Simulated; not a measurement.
# SnLuPd2, r2SCAN with spin-orbit coupling: a self-consistent calculation at fixed positions

Program: an electronic-structure code (development build), plane waves with its own PAW datasets. The cell matches entry 1522423 of the Crystallography Open Database, at 0.977 times its volume per atom.

## Input

Lengths are in Å, energies in eV and positions fractional. Keys for the starting density, mixing and convergence are left out.

```yaml
crystal:
  lattice:
    - [0.0, 3.296506, 3.296506]
    - [3.296506, 0.0, 3.296506]
    - [3.296506, 3.296506, 0.0]
  atoms:
    - { symbol: Sn, position: [0.5, 0.5, 0.5] }
    - { symbol: Lu, position: [0.0, 0.0, 0.0] }
    - { symbol: Pd, position: [0.25, 0.25, 0.25], spin: 1, spin_axis: [-0.38667, 0.91341, 0.12713] }
    - { symbol: Pd, position: [0.75, 0.75, 0.75], spin: 1, spin_axis: [-0.38667, 0.91341, 0.12713] }
kpoints:
  mp_grid: { grid: [5, 5, 5], shift: [0.0, 0.0, 0.0] }
magnetization:
  noncollinear: true
  spin_orbit: true
scf:
  occupations: { method: gaussian, width: 0.0209 }
hamiltonian:
  pseudopotentials: { kind: paw_fr }
  xc: r2scan
basis:
  ecutwfc: 500
```

## Result

- Free energy: -34707.7867 eV per cell, -8676.9467 eV per atom (its zero depends on the PAW datasets)
- Energy extrapolated to zero smearing: -34707.7863 eV per cell
- Valence electrons: 75
- k-points at the start of the run: 63
- Spin: spinor wavefunctions
- Total spin moment of the cell: about (-0.1, 0.1, 0.0) μB

Electrons near each atom are the smooth valence density's integral over a sphere (radii in Å: Sn 1.40, Lu 1.40, Pd 1.40). The spheres may overlap, only waves up to 11 Å⁻¹ are summed, and the values aren't ionic charges. The spin moments are the program's own, under a smooth weight round each atom that overlaps its neighbours', so an atom can show some of a neighbour's spin and they needn't add up to the total.

| Atom | Electrons | Spin moment (x, y, z), μB |
|---|---|---|
| Sn 1 | 12.39 | -0.01, 0.02, 0.00 |
| Lu 2 | 23.01 | -0.01, 0.01, 0.00 |
| Pd 3 | 17.44 | -0.01, 0.03, 0.00 |
| Pd 4 | 17.44 | -0.01, 0.03, 0.00 |

Long-wave Fourier components of the smooth valence density, as its integral over the cell times exp(-iG·r), in electrons:

| h k l | d, Å | Re | Im |
|---|---|---|---|
| 0 0 1 | 3.807 | 9.62 | 0.00 |
| 0 1 0 | 3.807 | 9.62 | 0.00 |
| 1 0 0 | 3.807 | 9.62 | 0.00 |
| 1 1 1 | 3.807 | 9.62 | 0.00 |
| 0 1 1 | 3.296 | 1.83 | 0.00 |
| 1 0 1 | 3.296 | 1.83 | 0.00 |
| 1 1 0 | 3.296 | 1.83 | 0.00 |
| 0 1 -1 | 2.331 | 38.9 | 0.00 |
| 1 0 -1 | 2.331 | 38.9 | 0.00 |
| 1 1 2 | 2.331 | 38.9 | 0.00 |
| 1 2 1 | 2.331 | 38.9 | 0.00 |
| 1 -1 0 | 2.331 | 38.9 | 0.00 |
| 2 1 1 | 2.331 | 38.9 | 0.00 |
| 2 2 1 | 1.988 | 7.32 | 0.00 |

This state isn't known to be the ground state.
